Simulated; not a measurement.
# ThAs, a composed functional: a self-consistent calculation at fixed positions

Program: an electronic-structure code (development build), plane waves with its own PAW datasets. The cell is a known structure type with other elements put in, at an estimated volume. It was generated, and needn't be a real material.

## Input

Lengths are in Å, energies in eV and positions fractional. Keys for the starting density, mixing and convergence are left out.

```yaml
crystal:
  lattice:
    - [0.0, 3.030049, 3.030049]
    - [3.030049, 0.0, 3.030049]
    - [3.030049, 3.030049, 0.0]
  atoms:
    - { symbol: Th, position: [0.5, 0.5, 0.5] }
    - { symbol: As, position: [0.0, 0.0, 0.0] }
kpoints:
  mp_grid: { grid: [3, 3, 3], shift: [0, 0, 0] }
magnetization:
  spin_polarized: false
scf:
  occupations: { method: fermi_dirac, width: 0.0115 }
hamiltonian:
  pseudopotentials: { kind: paw }
  xc:
    exchange: hjs_pbesol
    correlation: pbesol
    exx: { coeff: 0.264, omega: 0.246 }
basis:
  ecutwfc: 420
```

## Result

The hybrid ran on the mesh above. Its free energy and density were then corrected to a 5×5×5 mesh, by adding the change that a PBEsol run showed between the two meshes.

- Free energy: -17936.4575 eV per cell, -8968.2287 eV per atom (its zero depends on the PAW datasets)
- Valence electrons: 27
- k-points at the start of the run: 4
- Spin: not polarised

Electrons near each atom are the smooth valence density's integral over a sphere (radii in Å: Th 1.40, As 1.40). The spheres may overlap, only waves up to 11 Å⁻¹ are summed, and the values aren't ionic charges.

| Atom | Electrons |
|---|---|
| Th 1 | 8.42 |
| As 2 | 14.30 |

Long-wave Fourier components of the smooth valence density, as its integral over the cell times exp(-iG·r), in electrons:

| h k l | d, Å | Re | Im |
|---|---|---|---|
| 0 0 1 | 3.499 | 6.18 | 0.00 |
| 0 1 0 | 3.499 | 6.18 | 0.00 |
| 1 0 0 | 3.499 | 6.18 | 0.00 |
| 1 1 1 | 3.499 | 6.18 | 0.00 |
| 0 1 1 | 3.030 | 13.9 | 0.00 |
| 1 0 1 | 3.030 | 13.9 | 0.00 |
| 1 1 0 | 3.030 | 13.9 | 0.00 |
| 0 1 -1 | 2.143 | 9.06 | 0.00 |
| 1 0 -1 | 2.143 | 9.06 | 0.00 |
| 1 1 2 | 2.143 | 9.06 | 0.00 |
| 1 -1 0 | 2.143 | 9.06 | 0.00 |
| 1 2 1 | 2.143 | 9.06 | 0.00 |
| 2 1 1 | 2.143 | 9.06 | 0.00 |
| 0 1 2 | 1.827 | 5.82 | 0.00 |

This state isn't known to be the ground state.
